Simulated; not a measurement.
# H8Li2C2NiSiMn2, PBE: a self-consistent calculation at fixed positions

Program: an electronic-structure code (development build), plane waves with its own PAW datasets. The cell is a stack of two films. It was generated, and needn't be a real material.

## Input

Lengths are in Å, energies in eV and positions fractional. Keys for the starting density, mixing and convergence are left out.

```yaml
crystal:
  lattice:
    - [3.94117, -0.018191, 0.097471]
    - [0.028391, -6.503559, -0.046189]
    - [0.162371, 0.049298, 6.562099]
  atoms:
    - { symbol: H, position: [0.94115, 0.607743, 0.384645] }
    - { symbol: H, position: [0.50482, 0.134902, 0.038555] }
    - { symbol: Li, position: [0.760111, 0.881783, 0.51063] }
    - { symbol: Li, position: [0.709339, 0.358875, 0.495292] }
    - { symbol: C, position: [0.796742, 0.633549, 0.215647] }
    - { symbol: C, position: [0.269401, 0.139615, 0.515645] }
    - { symbol: H, position: [0.572839, 0.760375, 0.203514] }
    - { symbol: H, position: [0.216105, 0.993278, 0.402852] }
    - { symbol: H, position: [0.560978, 0.477439, 0.209004] }
    - { symbol: H, position: [0.224248, 0.260925, 0.41035] }
    - { symbol: H, position: [0.996994, 0.623492, 0.08709] }
    - { symbol: H, position: [0.005289, 0.12156, 0.054016] }
    - { symbol: Ni, position: [0.184265, 0.558833, 0.748846] }
    - { symbol: Si, position: [0.161357, 0.039521, 0.752724] }
    - { symbol: Mn, position: [0.661553, 0.304164, 0.779329] }
    - { symbol: Mn, position: [0.658119, 0.807126, 0.760647] }
kpoints:
  mp_grid: { grid: [5, 3, 3], shift: [0.0, 0.5, 0.0] }
magnetization:
  spin_polarized: false
scf:
  occupations: { method: fermi_dirac }
  lower_state_search: "off"
hamiltonian:
  pseudopotentials: { kind: paw }
  xc: pbe
basis:
  ecutwfc: 420
```

## Result

- Free energy: -15298.8390 eV per cell, -956.1774 eV per atom (its zero depends on the PAW datasets)
- Energy extrapolated to zero smearing: -15298.5639 eV per cell
- Valence electrons: 74
- k-points at the start of the run: 23
- Spin: not polarised

Electrons near each atom are the smooth valence density's integral over a sphere (radii in Å: H 0.66, Li 1.40, C 1.06, Ni 1.38, Si 1.40, Mn 1.40). The spheres may overlap, only waves up to 11 Å⁻¹ are summed, and the values aren't ionic charges.

| Atom | Electrons |
|---|---|
| H 1 | 0.69 |
| H 2 | 0.50 |
| Li 3 | 4.30 |
| Li 4 | 3.49 |
| C 5 | 4.04 |
| C 6 | 4.20 |
| H 7 | 0.73 |
| H 8 | 0.74 |
| H 9 | 0.62 |
| H 10 | 0.89 |
| H 11 | 0.81 |
| H 12 | 0.50 |
| Ni 13 | 17.36 |
| Si 14 | 3.89 |
| Mn 15 | 14.32 |
| Mn 16 | 14.55 |

Long-wave Fourier components of the smooth valence density, as its integral over the cell times exp(-iG·r), in electrons:

| h k l | d, Å | Re | Im |
|---|---|---|---|
| 0 0 1 | 6.556 | -3.76 | 40.0 |
| 0 1 0 | 6.503 | -12.4 | 4.67 |
| 0 1 -1 | 4.652 | -0.41 | 10.6 |
| 0 1 1 | 4.583 | -5.16 | -7.64 |
| 1 0 0 | 3.937 | -5.36 | 8.26 |
| 1 0 1 | 3.452 | -2.76 | -3.13 |
| 1 1 0 | 3.382 | -5.55 | 10.3 |
| 1 -1 0 | 3.354 | -5.07 | 3.67 |
| 1 0 -1 | 3.304 | 0.67 | 8.57 |
| 0 0 2 | 3.278 | -31.5 | 2.93 |
| 0 2 0 | 3.251 | -5.95 | 0.29 |
| 1 1 1 | 3.049 | -11.5 | 3.25 |
| 1 -1 1 | 3.048 | -14.9 | -9.78 |
| 1 1 -1 | 2.964 | 16.9 | -0.69 |

This state isn't known to be the ground state.
